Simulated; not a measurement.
# Au2Br6Cs2, a composed functional: a self-consistent calculation at fixed positions

Program: an electronic-structure code (development build), plane waves with its own PAW datasets. The cell is strained, with displaced atoms. It was generated, and needn't be a real material.

## Input

Lengths are in Å, energies in eV and positions fractional. Keys for the starting density, mixing and convergence are left out.

```yaml
crystal:
  lattice:
    - [0.001723, 7.82962, 0.009032]
    - [7.586831, 0.001723, 0.043965]
    - [3.762241, 3.90909, -5.612909]
  atoms:
    - { symbol: Au, position: [0.004518, 0.001618, 0.965372] }
    - { symbol: Au, position: [0.484263, 0.497935, 0.999069] }
    - { symbol: Br, position: [0.261985, 0.233218, 0.970677] }
    - { symbol: Br, position: [0.279347, 0.803741, 0.931846] }
    - { symbol: Br, position: [0.749733, 0.746645, 0.051315] }
    - { symbol: Br, position: [0.77396, 0.209614, 0.983331] }
    - { symbol: Br, position: [0.675607, 0.747036, 0.590361] }
    - { symbol: Br, position: [0.25894, 0.292744, 0.439551] }
    - { symbol: Cs, position: [0.759856, 0.242039, 0.469517] }
    - { symbol: Cs, position: [0.236559, 0.73976, 0.530836] }
kpoints:
  mp_grid: { grid: [2, 2, 2], shift: [0, 0, 0] }
magnetization:
  spin_polarized: false
scf:
  occupations: { method: gaussian, width: 0.0168 }
hamiltonian:
  pseudopotentials: { kind: paw }
  xc:
    exchange: pbe
    correlation: pbe
    exx: { coeff: 0.338, omega: 0.172 }
basis:
  ecutwfc: 420
```

## Result

The hybrid ran on the mesh above. Its free energy and density were then corrected to a 3×3×3 mesh, by adding the change that a PBE run showed between the two meshes.

- Free energy: -54384.2147 eV per cell, -5438.4215 eV per atom (its zero depends on the PAW datasets)
- Valence electrons: 98
- k-points at the start of the run: 8
- Spin: not polarised

Electrons near each atom are the smooth valence density's integral over a sphere (radii in Å: Au 1.40, Br 1.40, Cs 1.40). The spheres may overlap, only waves up to 11 Å⁻¹ are summed, and the values aren't ionic charges.

| Atom | Electrons |
|---|---|
| Au 1 | 17.88 |
| Au 2 | 17.90 |
| Br 3 | 6.05 |
| Br 4 | 6.09 |
| Br 5 | 6.17 |
| Br 6 | 6.15 |
| Br 7 | 6.25 |
| Br 8 | 6.16 |
| Cs 9 | 6.69 |
| Cs 10 | 6.69 |

Long-wave Fourier components of the smooth valence density, as its integral over the cell times exp(-iG·r), in electrons:

| h k l | d, Å | Re | Im |
|---|---|---|---|
| 1 0 0 | 6.439 | -2.61 | -2.74 |
| 1 0 1 | 6.425 | 3.04 | 0.99 |
| 0 1 0 | 6.329 | 2.04 | -0.32 |
| 0 1 1 | 6.262 | -1.69 | 4.12 |
| 0 0 1 | 5.639 | 31.1 | 6.66 |
| 1 1 1 | 5.449 | 30.7 | 4.84 |
| 1 -1 0 | 5.447 | 30.5 | 5.36 |
| 1 1 0 | 3.938 | 28.7 | -0.83 |
| 1 -1 1 | 3.931 | 29.7 | -0.67 |
| 2 0 1 | 3.915 | 28.2 | 9.61 |
| 1 -1 -1 | 3.905 | 30.1 | -2.47 |
| 1 1 2 | 3.900 | 28.9 | 11.9 |
| 0 2 1 | 3.793 | 28.5 | -0.32 |
| 1 0 -1 | 3.392 | -0.91 | -2.45 |

This state isn't known to be the ground state.
